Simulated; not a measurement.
# La3Ga, a composed functional: a self-consistent calculation at fixed positions

Program: an electronic-structure code (development build), plane waves with its own PAW datasets. The cell is a crystal's, with a point defect. It was generated, and needn't be a real material.

## Input

Lengths are in Å, energies in eV and positions fractional. Keys for the starting density, mixing and convergence are left out.

```yaml
crystal:
  lattice:
    - [5.636754, 0.136121, 0.011826]
    - [0.136121, 5.632661, 0.074234]
    - [0.011826, 0.074234, 5.735046]
  atoms:
    - { symbol: La, position: [0.979768, 0.516042, 0.495197] }
    - { symbol: Ga, position: [0.513443, 0.992547, 0.499222] }
    - { symbol: La, position: [0.511972, 0.493832, 0.001512] }
    - { symbol: La, position: [0.982892, 0.001422, 0.005584] }
kpoints:
  mp_grid: { grid: [3, 3, 3], shift: [0.0, 0.0, 0.0] }
magnetization:
  spin_polarized: false
scf:
  occupations: { method: fermi_dirac }
  lower_state_search: "off"
hamiltonian:
  pseudopotentials: { kind: paw }
  xc: { exchange: b88, correlation: lyp }
basis:
  ecutwfc: 420
```

## Result

- Free energy: -22599.5205 eV per cell, -5649.8801 eV per atom (its zero depends on the PAW datasets)
- Energy extrapolated to zero smearing: -22599.3856 eV per cell
- Valence electrons: 46
- k-points at the start of the run: 14
- Spin: not polarised

Electrons near each atom are the smooth valence density's integral over a sphere (radii in Å: La 1.40, Ga 1.40). The spheres may overlap, only waves up to 11 Å⁻¹ are summed, and the values aren't ionic charges.

| Atom | Electrons |
|---|---|
| La 1 | 8.14 |
| Ga 2 | 11.64 |
| La 3 | 8.14 |
| La 4 | 8.14 |

Long-wave Fourier components of the smooth valence density, as its integral over the cell times exp(-iG·r), in electrons:

| h k l | d, Å | Re | Im |
|---|---|---|---|
| 0 0 1 | 5.734 | -3.64 | -0.67 |
| 1 0 0 | 5.632 | -3.73 | 3.47 |
| 0 1 0 | 5.626 | 3.71 | 0.97 |
| 1 1 0 | 4.080 | -4.63 | 0.59 |
| 0 1 1 | 4.069 | -4.63 | -1.40 |
| 1 0 1 | 4.024 | 4.72 | -0.82 |
| 1 0 -1 | 4.011 | 4.62 | -0.26 |
| 0 1 -1 | 3.965 | -4.75 | -1.32 |
| 1 -1 0 | 3.888 | -4.61 | 0.07 |
| 1 1 1 | 3.358 | 23.7 | 0.03 |
| 1 1 -1 | 3.292 | 23.2 | 0.06 |
| 1 -1 -1 | 3.241 | 22.5 | -0.20 |
| 1 -1 1 | 3.195 | 22.1 | -0.25 |
| 0 0 2 | 2.867 | 19.8 | -0.04 |

This state isn't known to be the ground state.
